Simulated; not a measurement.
# Cd4P6Br2, PBE: a self-consistent calculation at fixed positions

Program: an electronic-structure code (development build), plane waves with its own PAW datasets. The cell matches entry 1001296 of the Crystallography Open Database, at 1.050 times its volume per atom.

## Input

Lengths are in Å, energies in eV and positions fractional. Keys for the starting density, mixing and convergence are left out.

```yaml
crystal:
  lattice:
    - [4.104394, 4.618142, 0.0]
    - [4.104394, -4.618142, 0.0]
    - [1.36908, 0.0, -7.533537]
  atoms:
    - { symbol: Cd, position: [0.147, 0.853, 0.0] }
    - { symbol: Cd, position: [0.853, 0.147, 0.5] }
    - { symbol: Cd, position: [0.651, 0.357, 0.92] }
    - { symbol: Cd, position: [0.357, 0.651, 0.42] }
    - { symbol: P, position: [0.168, 0.092, 0.685] }
    - { symbol: P, position: [0.092, 0.168, 0.185] }
    - { symbol: P, position: [0.042, 0.458, 0.995] }
    - { symbol: P, position: [0.458, 0.042, 0.495] }
    - { symbol: P, position: [0.418, 0.338, 0.21] }
    - { symbol: P, position: [0.338, 0.418, 0.71] }
    - { symbol: Br, position: [0.623, 0.875, 0.93] }
    - { symbol: Br, position: [0.875, 0.623, 0.43] }
kpoints:
  mp_grid: { grid: [3, 3, 3], shift: [0.5, 0.5, 0.5] }
magnetization:
  spin_polarized: false
scf:
  occupations: { method: fermi_dirac }
  lower_state_search: "off"
hamiltonian:
  pseudopotentials: { kind: paw }
  xc: pbe
basis:
  ecutwfc: 420
```

## Result

- Free energy: -43120.4151 eV per cell, -3593.3679 eV per atom (its zero depends on the PAW datasets)
- Energy extrapolated to zero smearing: -43120.4141 eV per cell
- Valence electrons: 124
- k-points at the start of the run: 10
- Spin: not polarised

Electrons near each atom are the smooth valence density's integral over a sphere (radii in Å: Cd 1.40, P 1.39, Br 1.40). The spheres may overlap, only waves up to 11 Å⁻¹ are summed, and the values aren't ionic charges.

| Atom | Electrons |
|---|---|
| Cd 1 | 18.75 |
| Cd 2 | 18.75 |
| Cd 3 | 18.74 |
| Cd 4 | 18.74 |
| P 5 | 4.67 |
| P 6 | 4.67 |
| P 7 | 4.48 |
| P 8 | 4.48 |
| P 9 | 4.47 |
| P 10 | 4.47 |
| Br 11 | 6.04 |
| Br 12 | 6.04 |

Long-wave Fourier components of the smooth valence density, as the integral over the cell of the density times exp(-iG·r), in electrons:

| h k l | d, Å | Re | Im |
|---|---|---|---|
| 0 1 0 | 6.080 | -0.34 | -4.18 |
| 1 0 0 | 6.080 | -0.34 | -4.18 |
| 0 1 1 | 5.077 | 10.1 | 5.17 |
| 1 0 1 | 5.077 | -10.1 | -5.17 |
| 1 -1 0 | 4.618 | -12.4 | 0.00 |
| 0 1 -1 | 4.448 | -11.2 | 0.27 |
| 1 0 -1 | 4.448 | 11.2 | -0.27 |
| 1 1 0 | 4.038 | 48.4 | -1.66 |
| 1 -1 1 | 3.937 | 10.5 | -45.6 |
| 1 -1 -1 | 3.937 | -10.5 | -45.6 |
| 0 0 2 | 3.767 | 49.1 | 26.0 |
| 0 1 2 | 3.414 | 1.01 | -8.45 |
| 1 0 2 | 3.414 | 1.01 | -8.45 |
| 0 2 0 | 3.040 | -11.6 | 0.30 |

This state isn't known to be the ground state.
